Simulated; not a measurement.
# RuO3La, r2SCAN +U: a self-consistent calculation at fixed positions

Program: an electronic-structure code (development build), plane waves with its own PAW datasets. The cell is a known structure type with other elements put in, at an estimated volume. It was generated, and needn't be a real material.

## Input

Lengths are in Å, energies in eV and positions fractional. Keys for the starting density, mixing and convergence are left out.

```yaml
crystal:
  lattice:
    - [4.12261567, 0.0, 0.0]
    - [0.0, 4.12261567, 0.0]
    - [0.0, 0.0, 4.12261567]
  symmetry: { detect: false, time_reversal: true }
  atoms:
    - { symbol: Ru, position: [0.0, 0.0, 0.0], spin: 5.0 }
    - { symbol: O, position: [0.5, 0.0, 0.0] }
    - { symbol: O, position: [0.0, 0.5, 0.0] }
    - { symbol: O, position: [0.0, 0.0, 0.5] }
    - { symbol: La, position: [0.5, 0.5, 0.5] }
kpoints:
  mp_grid: { grid: [5, 5, 5], shift: [0.0, 0.0, 0.0] }
magnetization:
  spin_polarized: true
scf:
  occupations: { method: gaussian, width: 0.0718 }
hamiltonian:
  pseudopotentials: { kind: paw }
  xc: r2scan
  hubbard:
    projectors: all-electron-ortho-atomic
    sites: [{ species: Ru, l: d, u_eff: 2.16 }]
basis:
  ecutwfc: 500
```

## Result

- Free energy: -13862.4135 eV per cell, -2772.4827 eV per atom (its zero depends on the PAW datasets)
- Energy extrapolated to zero smearing: -13862.4119 eV per cell
- Valence electrons: 45
- k-points at the start of the run: 63
- Spin: collinear
- Total spin moment of the cell: about 1.0 μB

Electrons near each atom are the smooth valence density's integral over a sphere (radii in Å: Ru 1.40, O 0.95, La 1.40). The spheres may overlap, only waves up to 11 Å⁻¹ are summed, and the values aren't ionic charges. The spin moments are the program's own, from other spheres that don't overlap.

| Atom | Electrons | Spin moment, μB |
|---|---|---|
| Ru 1 | 15.34 | 0.64 |
| O 2 | 5.68 | 0.05 |
| O 3 | 5.68 | 0.05 |
| O 4 | 5.68 | 0.05 |
| La 5 | 7.93 | 0.00 |

Eigenvalues of the Hubbard occupation matrices (spin up; spin down):

- Ru 1 4d: 0.33 0.33 0.98 0.98 0.99; 0.26 0.32 0.32 0.95 0.95

Long-wave Fourier components of the smooth valence density, as the integral over the cell of the density times exp(-iG·r), in electrons:

| h k l | d, Å | Re | Im |
|---|---|---|---|
| 0 0 1 | 4.123 | 11.1 | 0.00 |
| 0 1 0 | 4.123 | 11.1 | 0.00 |
| 1 0 0 | 4.123 | 11.1 | 0.00 |
| 0 1 1 | 2.915 | 8.63 | 0.00 |
| 0 1 -1 | 2.915 | 8.52 | 0.00 |
| 1 0 1 | 2.915 | 8.52 | 0.00 |
| 1 0 -1 | 2.915 | 8.63 | 0.00 |
| 1 1 0 | 2.915 | 8.52 | 0.00 |
| 1 -1 0 | 2.915 | 8.63 | 0.00 |
| 1 1 1 | 2.380 | -6.19 | 0.00 |
| 1 1 -1 | 2.380 | -6.19 | 0.00 |
| 1 -1 1 | 2.380 | -6.19 | 0.00 |
| 1 -1 -1 | 2.380 | -6.12 | 0.00 |
| 0 0 2 | 2.061 | 17.0 | 0.00 |

This state isn't known to be the ground state.
